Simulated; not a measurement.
# Co4V2Ga2, PBE with spin-orbit coupling: a self-consistent calculation at fixed positions

Program: an electronic-structure code (development build), plane waves with its own PAW datasets. The cell matches entry 1524871 of the Crystallography Open Database, at 0.975 times its volume per atom.

## Input

Lengths are in Å, energies in eV and positions fractional. Keys for the starting density, mixing and convergence are left out.

```yaml
crystal:
  lattice:
    - [2.866957, 5.733914, 2.866957]
    - [2.866957, 0.0, 2.866957]
    - [-2.866957, 0.0, 2.866957]
  atoms:
    - { symbol: Co, position: [0.25, 0.25, 0.0], spin: 3, spin_axis: [-0.70711, 0.0, 0.70711] }
    - { symbol: Co, position: [0.75, 0.25, 0.5], spin: 3, spin_axis: [-0.70711, 0.0, 0.70711] }
    - { symbol: Co, position: [0.25, 0.75, 0.5], spin: 3, spin_axis: [-0.70711, 0.0, 0.70711] }
    - { symbol: Co, position: [0.75, 0.75, 0.0], spin: 3, spin_axis: [-0.70711, 0.0, 0.70711] }
    - { symbol: V, position: [0.0, 0.5, 0.5], spin: 2, spin_axis: [-0.70711, 0.0, 0.70711] }
    - { symbol: V, position: [0.5, 0.5, 0.0], spin: 2, spin_axis: [-0.70711, 0.0, 0.70711] }
    - { symbol: Ga, position: [0.0, 0.0, 0.0] }
    - { symbol: Ga, position: [0.5, 0.0, 0.5] }
kpoints:
  mp_grid: { grid: [3, 5, 5], shift: [0.0, 0.0, 0.0] }
magnetization:
  noncollinear: true
  spin_orbit: true
scf:
  occupations: { method: cold, width: 0.048 }
hamiltonian:
  pseudopotentials: { kind: paw_fr }
  xc: pbe
basis:
  ecutwfc: 420
```

## Result

- Free energy: -33899.2604 eV per cell, -4237.4075 eV per atom (its zero depends on the PAW datasets)
- Energy extrapolated to zero smearing: -33899.2608 eV per cell
- Valence electrons: 120
- k-points at the start of the run: 24
- Spin: spinor wavefunctions
- Total spin moment of the cell: about (-2.8, 0.0, 2.8) μB

Electrons near each atom are the smooth valence density's integral over a sphere (radii in Å: Co 1.39, V 1.40, Ga 1.40). The spheres may overlap, only waves up to 11 Å⁻¹ are summed, and the values aren't ionic charges. The spin moments are the program's own, under a smooth weight round each atom that overlaps its neighbours', so an atom can show some of a neighbour's spin and they needn't add up to the total.

| Atom | Electrons | Spin moment (x, y, z), μB |
|---|---|---|
| Co 1 | 16.98 | -0.63, 0.00, 0.63 |
| Co 2 | 16.98 | -0.63, 0.00, 0.63 |
| Co 3 | 16.98 | -0.63, 0.00, 0.63 |
| Co 4 | 16.98 | -0.63, 0.00, 0.63 |
| V 5 | 12.40 | -0.14, 0.00, 0.14 |
| V 6 | 12.40 | -0.14, 0.00, 0.14 |
| Ga 7 | 12.58 | 0.00, 0.00, 0.00 |
| Ga 8 | 12.58 | 0.00, 0.00, 0.00 |

Long-wave Fourier components of the smooth valence density, as its integral over the cell times exp(-iG·r), in electrons:

| h k l | d, Å | Re | Im |
|---|---|---|---|
| 0 1 0 | 3.311 | 1.34 | 0.00 |
| 1 0 -1 | 3.311 | 1.34 | 0.00 |
| 2 1 0 | 3.311 | 1.34 | 0.00 |
| 1 0 1 | 3.311 | 1.34 | 0.00 |
| 1 1 1 | 2.867 | -15.5 | 0.00 |
| 1 1 -1 | 2.867 | -15.5 | 0.00 |
| 2 0 0 | 2.867 | -15.5 | 0.00 |
| 0 0 2 | 2.027 | 64.0 | 0.00 |
| 1 -1 1 | 2.027 | 64.0 | 0.00 |
| 1 -1 -1 | 2.027 | 64.0 | 0.00 |
| 2 2 0 | 2.027 | 64.0 | 0.00 |
| 3 1 1 | 2.027 | 64.0 | 0.00 |
| 3 1 -1 | 2.027 | 64.0 | 0.00 |
| 3 0 -1 | 1.729 | 2.93 | 0.00 |

This state isn't known to be the ground state.
